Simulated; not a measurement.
# LuTiO6C2, LDA: a self-consistent calculation at fixed positions

Program: an electronic-structure code (development build), plane waves with its own PAW datasets. The cell is a known structure type with other elements put in, at an estimated volume. It was generated, and needn't be a real material.

## Input

Lengths are in Å, energies in eV and positions fractional. Keys for the starting density, mixing and convergence are left out.

```yaml
crystal:
  lattice:
    - [2.3690457, 4.10330054, 0.0]
    - [-2.3690457, 4.10330054, 0.0]
    - [0.0, -2.73553369, 5.28095195]
  atoms:
    - { symbol: Lu, position: [0.5, 0.5, 0.5] }
    - { symbol: Ti, position: [0.0, 0.0, 0.0] }
    - { symbol: O, position: [0.11145, 0.11147, 0.77328] }
    - { symbol: O, position: [0.55036, 0.11145, 0.77328] }
    - { symbol: O, position: [0.11147, 0.55036, 0.77328] }
    - { symbol: O, position: [0.44964, 0.88853, 0.22672] }
    - { symbol: O, position: [0.88853, 0.88855, 0.22672] }
    - { symbol: O, position: [0.88855, 0.44964, 0.22672] }
    - { symbol: C, position: [0.2606, 0.2606, 0.7818] }
    - { symbol: C, position: [0.7394, 0.7394, 0.2182] }
kpoints:
  mp_grid: { grid: [5, 5, 4], shift: [0.0, 0.0, 0.0] }
magnetization:
  spin_polarized: true
  magnetic_field: -191.08
scf:
  occupations: { method: cold, width: 0.0309 }
hamiltonian:
  pseudopotentials: { kind: paw }
  xc: lda
basis:
  ecutwfc: 420
```

## Result

- Free energy: -20759.7028 eV per cell, -2075.9703 eV per atom (its zero depends on the PAW datasets)
- Energy extrapolated to zero smearing: -20759.7027 eV per cell
- Valence electrons: 81
- k-points at the start of the run: 33
- Spin: collinear
- Total spin moment of the cell: about -0.9 μB

Electrons near each atom are the smooth valence density's integral over a sphere (radii in Å: Lu 1.40, Ti 1.40, O 0.95, C 1.06). The spheres may overlap, only waves up to 11 Å⁻¹ are summed, and the values aren't ionic charges. The spin moments are the program's own, from other spheres that don't overlap.

| Atom | Electrons | Spin moment, μB |
|---|---|---|
| Lu 1 | 22.68 | 0.14 |
| Ti 2 | 12.23 | -0.75 |
| O 3 | 6.15 | 0.00 |
| O 4 | 6.15 | 0.00 |
| O 5 | 6.15 | 0.00 |
| O 6 | 6.15 | 0.00 |
| O 7 | 6.15 | 0.00 |
| O 8 | 6.15 | 0.00 |
| C 9 | 7.13 | -0.02 |
| C 10 | 7.13 | -0.02 |

Long-wave Fourier components of the smooth valence density, as its integral over the cell times exp(-iG·r), in electrons:

| h k l | d, Å | Re | Im |
|---|---|---|---|
| 0 0 1 | 5.281 | -5.49 | 0.00 |
| 0 1 0 | 3.972 | -5.32 | 0.00 |
| 1 0 0 | 3.972 | -5.32 | 0.00 |
| 1 1 -1 | 3.972 | -5.32 | 0.00 |
| 1 1 0 | 3.643 | 13.8 | 0.00 |
| 0 1 -1 | 3.643 | 13.8 | 0.00 |
| 1 0 -1 | 3.643 | 13.8 | 0.00 |
| 0 1 1 | 2.850 | 36.4 | 0.00 |
| 1 0 1 | 2.850 | 36.4 | 0.00 |
| 1 1 -2 | 2.850 | 36.4 | 0.00 |
| 0 0 2 | 2.640 | -4.37 | 0.00 |
| 0 1 -2 | 2.508 | -16.5 | 0.00 |
| 1 0 -2 | 2.508 | -16.5 | 0.00 |
| 1 1 1 | 2.508 | -16.5 | 0.00 |

This state isn't known to be the ground state.
